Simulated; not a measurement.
# Pt6In2, r2SCAN: a self-consistent calculation at fixed positions

Program: an electronic-structure code (development build), plane waves with its own PAW datasets. The cell is strained, with displaced atoms. It was generated, and needn't be a real material.

## Input

Lengths are in Å, energies in eV and positions fractional. Keys for the starting density, mixing and convergence are left out.

```yaml
crystal:
  lattice:
    - [7.886271, 0.090609, -0.092134]
    - [0.045304, 4.029287, -0.044167]
    - [-0.046067, -0.044167, 4.026536]
  atoms:
    - { symbol: Pt, position: [0.228128, 0.550091, 0.00671] }
    - { symbol: Pt, position: [0.729043, 0.52271, 0.930833] }
    - { symbol: Pt, position: [0.977883, 0.553639, 0.618993] }
    - { symbol: Pt, position: [0.467134, 0.564192, 0.509809] }
    - { symbol: Pt, position: [0.24878, 0.985182, 0.414571] }
    - { symbol: Pt, position: [0.776551, 0.972585, 0.44596] }
    - { symbol: In, position: [0.012766, 0.062104, 0.993735] }
    - { symbol: In, position: [0.521874, 0.038156, 0.997962] }
kpoints:
  mp_grid: { grid: [3, 5, 5], shift: [0.5, 0.0, 0.0] }
magnetization:
  spin_polarized: false
scf:
  occupations: { method: gaussian, width: 0.0163 }
  lower_state_search: "off"
hamiltonian:
  pseudopotentials: { kind: paw }
  xc: r2scan
basis:
  ecutwfc: 500
```

## Result

- Free energy: -86443.2971 eV per cell, -10805.4121 eV per atom (its zero depends on the PAW datasets)
- Energy extrapolated to zero smearing: -86443.2967 eV per cell
- Valence electrons: 134
- k-points at the start of the run: 38
- Spin: not polarised

Electrons near each atom are the smooth valence density's integral over a sphere (radii in Å: Pt 1.40, In 1.40). The spheres may overlap, only waves up to 11 Å⁻¹ are summed, and the values aren't ionic charges.

| Atom | Electrons |
|---|---|
| Pt 1 | 17.36 |
| Pt 2 | 17.32 |
| Pt 3 | 17.55 |
| Pt 4 | 17.19 |
| Pt 5 | 17.37 |
| Pt 6 | 17.24 |
| In 7 | 11.98 |
| In 8 | 11.69 |

Long-wave Fourier components of the smooth valence density, as its integral over the cell times exp(-iG·r), in electrons:

| h k l | d, Å | Re | Im |
|---|---|---|---|
| 1 0 0 | 7.883 | 3.25 | -0.64 |
| 0 1 0 | 4.028 | -6.86 | 13.6 |
| 0 0 1 | 4.025 | -3.28 | 4.16 |
| 2 0 0 | 3.942 | -8.61 | 2.06 |
| 1 1 0 | 3.620 | 2.99 | -0.86 |
| 1 0 -1 | 3.618 | 10.5 | -6.70 |
| 1 -1 0 | 3.555 | -0.18 | 1.75 |
| 1 0 1 | 3.552 | -7.60 | 6.14 |
| 0 1 -1 | 2.878 | -5.52 | 10.7 |
| 2 1 0 | 2.849 | -8.19 | -5.39 |
| 2 0 -1 | 2.849 | -3.57 | -30.3 |
| 0 1 1 | 2.817 | -9.07 | -28.2 |
| 2 -1 0 | 2.786 | -2.56 | 3.45 |
| 2 0 1 | 2.785 | -3.57 | -5.02 |

This state isn't known to be the ground state.
